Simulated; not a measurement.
# Cl3Ir2, PBE: a self-consistent calculation at fixed positions

Program: an electronic-structure code (development build), plane waves with its own PAW datasets. The system is an isolated atom, molecule or cluster in a periodic box.

## Input

Lengths are in Å, energies in eV and positions fractional. Keys for the starting density, mixing and convergence are left out.

```yaml
crystal:
  lattice:
    - [12.910368, 0.0, 0.0]
    - [0.0, 12.910368, 0.0]
    - [0.0, 0.0, 12.910368]
  atoms:
    - { symbol: Cl, position: [0.5, 0.5, 0.5] }
    - { symbol: Ir, position: [0.38778292, 0.5, 0.372333173] }
    - { symbol: Ir, position: [0.38778292, 0.5, 0.627666827] }
    - { symbol: Cl, position: [0.275565841, 0.5, 0.5] }
    - { symbol: Cl, position: [0.386198078, 0.671745591, 0.634313588] }
kpoints:
  mp_grid: { grid: [1, 1, 1], shift: [0.0, 0.0, 0.0] }
magnetization:
  spin_polarized: false
scf:
  occupations: { method: gaussian, width: 0.1556 }
  lower_state_search: "off"
hamiltonian:
  pseudopotentials: { kind: paw }
  xc: pbe
basis:
  ecutwfc: 420
```

## Result

- Free energy: -27101.9634 eV per cell, -5420.3927 eV per atom (its zero depends on the PAW datasets)
- Energy extrapolated to zero smearing: -27101.8913 eV per cell
- Valence electrons: 55
- k-points at the start of the run: 1
- Spin: not polarised

Electrons near each atom are the smooth valence density's integral over a sphere (radii in Å: Cl 1.28, Ir 1.40). The spheres may overlap, only waves up to 11 Å⁻¹ are summed, and the values aren't ionic charges.

| Atom | Electrons |
|---|---|
| Cl 1 | 6.48 |
| Ir 2 | 15.93 |
| Ir 3 | 16.09 |
| Cl 4 | 6.47 |
| Cl 5 | 6.24 |

Long-wave Fourier components of the smooth valence density, as its integral over the cell times exp(-iG·r), in electrons:

| h k l | d, Å | Re | Im |
|---|---|---|---|
| 0 0 1 | 12.910 | -40.9 | 5.02 |
| 0 1 0 | 12.910 | -49.4 | 6.09 |
| 1 0 0 | 12.910 | -37.9 | -32.4 |
| 0 1 1 | 9.129 | 32.7 | -6.16 |
| 0 1 -1 | 9.129 | 41.5 | -1.59 |
| 1 0 1 | 9.129 | 30.8 | 20.0 |
| 1 0 -1 | 9.129 | 24.5 | 27.2 |
| 1 1 0 | 9.129 | 37.8 | 24.5 |
| 1 -1 0 | 9.129 | 30.1 | 33.3 |
| 1 1 1 | 7.454 | -25.7 | -14.1 |
| 1 1 -1 | 7.454 | -29.2 | -22.9 |
| 1 -1 1 | 7.454 | -27.2 | -25.3 |
| 1 -1 -1 | 7.454 | -18.0 | -23.0 |
| 0 0 2 | 6.455 | 10.5 | -5.77 |

This state isn't known to be the ground state.
